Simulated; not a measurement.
# Tl2Cr2S4, PBE: a self-consistent calculation at fixed positions

Program: an electronic-structure code (development build), plane waves with its own PAW datasets. The cell is a known structure type with other elements put in, at an estimated volume. It was generated, and needn't be a real material.

## Input

Lengths are in Å, energies in eV and positions fractional. Keys for the starting density, mixing and convergence are left out.

```yaml
crystal:
  lattice:
    - [0.0, 6.332954, 0.0]
    - [-1.828169, 1.055492, 7.02735]
    - [1.828169, 1.055492, 7.02735]
  atoms:
    - { symbol: Tl, position: [0.426, 0.722, 0.722] }
    - { symbol: Tl, position: [0.926, 0.222, 0.222] }
    - { symbol: Cr, position: [0.0, 0.0, 0.0] }
    - { symbol: Cr, position: [0.5, 0.5, 0.5] }
    - { symbol: S, position: [0.368, 0.896, 0.896] }
    - { symbol: S, position: [0.868, 0.396, 0.396] }
    - { symbol: S, position: [0.1375, 0.5875, 0.5875] }
    - { symbol: S, position: [0.6375, 0.0875, 0.0875] }
kpoints:
  mp_grid: { grid: [3, 5, 5], shift: [0.5, 0.0, 0.0] }
magnetization:
  spin_polarized: true
  magnetic_field: -2.38
scf:
  occupations: { method: gaussian, width: 0.0147 }
hamiltonian:
  pseudopotentials: { kind: paw }
  xc: pbe
basis:
  ecutwfc: 420
```

## Result

- Free energy: -33253.9546 eV per cell, -4156.7443 eV per atom (its zero depends on the PAW datasets)
- Energy extrapolated to zero smearing: -33253.9546 eV per cell
- Valence electrons: 78
- k-points at the start of the run: 24
- Spin: collinear
- Total spin moment of the cell: about -6.1 μB

Electrons near each atom are the smooth valence density's integral over a sphere (radii in Å: Tl 1.40, Cr 1.40, S 1.32). The spheres may overlap, only waves up to 11 Å⁻¹ are summed, and the values aren't ionic charges. The spin moments are the program's own, from other spheres that don't overlap.

| Atom | Electrons | Spin moment, μB |
|---|---|---|
| Tl 1 | 11.37 | 0.01 |
| Tl 2 | 11.37 | 0.01 |
| Cr 3 | 13.18 | -2.85 |
| Cr 4 | 13.18 | -2.85 |
| S 5 | 5.36 | 0.10 |
| S 6 | 5.36 | 0.10 |
| S 7 | 5.44 | 0.08 |
| S 8 | 5.44 | 0.08 |

Long-wave Fourier components of the smooth valence density, as its integral over the cell times exp(-iG·r), in electrons:

| h k l | d, Å | Re | Im |
|---|---|---|---|
| 0 1 1 | 7.027 | 11.8 | -6.96 |
| 0 2 2 | 3.514 | 22.9 | 8.38 |
| 1 0 1 | 3.131 | 26.5 | -11.6 |
| 1 1 0 | 3.131 | 26.5 | -11.6 |
| 2 0 0 | 3.131 | 26.5 | 11.6 |
| 1 0 -1 | 3.033 | 4.42 | 14.2 |
| 1 -1 0 | 3.033 | 4.42 | 14.2 |
| 2 1 1 | 3.033 | 4.42 | -14.2 |
| 1 1 2 | 2.714 | 14.6 | 7.74 |
| 1 2 1 | 2.714 | 14.6 | 7.74 |
| 2 -1 -1 | 2.714 | 14.6 | -7.74 |
| 1 -2 -1 | 2.532 | 11.7 | -10.6 |
| 1 -1 -2 | 2.532 | 11.7 | -10.6 |
| 2 2 2 | 2.532 | 11.7 | 10.6 |

This state isn't known to be the ground state.
